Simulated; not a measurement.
# F6CoSn, BLYP with spin-orbit coupling: a self-consistent calculation at fixed positions

Program: an electronic-structure code (development build), plane waves with its own PAW datasets. The cell matches entry 1537435 of the Crystallography Open Database, at 0.977 times its volume per atom.

## Input

Lengths are in Å, energies in eV and positions fractional. Keys for the starting density, mixing and convergence are left out.

```yaml
crystal:
  lattice:
    - [5.17012, 0.0, 0.0]
    - [-2.58506, 4.477457, 0.0]
    - [0.0, -2.984968, 4.607896]
  atoms:
    - { symbol: F, position: [0.421, 0.23, 0.249] }
    - { symbol: F, position: [0.019, 0.44, 0.249] }
    - { symbol: F, position: [0.809, 0.828, 0.249] }
    - { symbol: F, position: [0.579, 0.77, 0.751] }
    - { symbol: F, position: [0.981, 0.56, 0.751] }
    - { symbol: F, position: [0.191, 0.172, 0.751] }
    - { symbol: Co, position: [0.5, 0.0, 0.5] }
    - { symbol: Sn, position: [0.0, 0.0, 0.0] }
kpoints:
  mp_grid: { grid: [4, 5, 4], shift: [0.0, 0.0, 0.5] }
magnetization:
  noncollinear: true
  spin_orbit: true
scf:
  occupations: { method: cold, width: 0.1391 }
hamiltonian:
  pseudopotentials: { kind: paw_fr }
  xc: blyp
basis:
  ecutwfc: 420
```

## Result

- Free energy: -16039.7884 eV per cell, -2004.9735 eV per atom (its zero depends on the PAW datasets)
- Energy extrapolated to zero smearing: -16039.7612 eV per cell
- Valence electrons: 73
- k-points at the start of the run: 40
- Spin: spinor wavefunctions, with every site's spin moment under 0.01 μB

Electrons near each atom are the smooth valence density's integral over a sphere (radii in Å: F 0.96, Co 1.39, Sn 1.40). The spheres may overlap, only waves up to 11 Å⁻¹ are summed, and the values aren't ionic charges.

| Atom | Electrons |
|---|---|
| F 1 | 6.69 |
| F 2 | 6.69 |
| F 3 | 6.69 |
| F 4 | 6.69 |
| F 5 | 6.69 |
| F 6 | 6.69 |
| Co 7 | 15.54 |
| Sn 8 | 12.94 |

Long-wave Fourier components of the smooth valence density, as its integral over the cell times exp(-iG·r), in electrons:

| h k l | d, Å | Re | Im |
|---|---|---|---|
| 0 0 1 | 4.608 | -3.76 | 0.00 |
| 0 1 -1 | 4.260 | 1.86 | 0.00 |
| 1 0 0 | 4.260 | 1.86 | 0.00 |
| 1 -1 0 | 4.260 | 1.86 | 0.00 |
| 1 0 -1 | 3.758 | 18.8 | 0.00 |
| 1 -1 1 | 3.758 | 18.8 | 0.00 |
| 0 1 0 | 3.758 | 18.8 | 0.00 |
| 0 1 -2 | 2.736 | 22.8 | 0.00 |
| 1 0 1 | 2.736 | 22.8 | 0.00 |
| 1 -1 -1 | 2.736 | 22.8 | 0.00 |
| 1 1 -1 | 2.585 | 5.31 | 0.00 |
| 1 -2 1 | 2.585 | 5.31 | 0.00 |
| 2 -1 0 | 2.585 | 5.31 | 0.00 |
| 0 1 1 | 2.352 | -8.91 | 0.00 |

A later search on this cell and these settings reached a state 221 meV per atom lower, so the state above isn't the ground state.
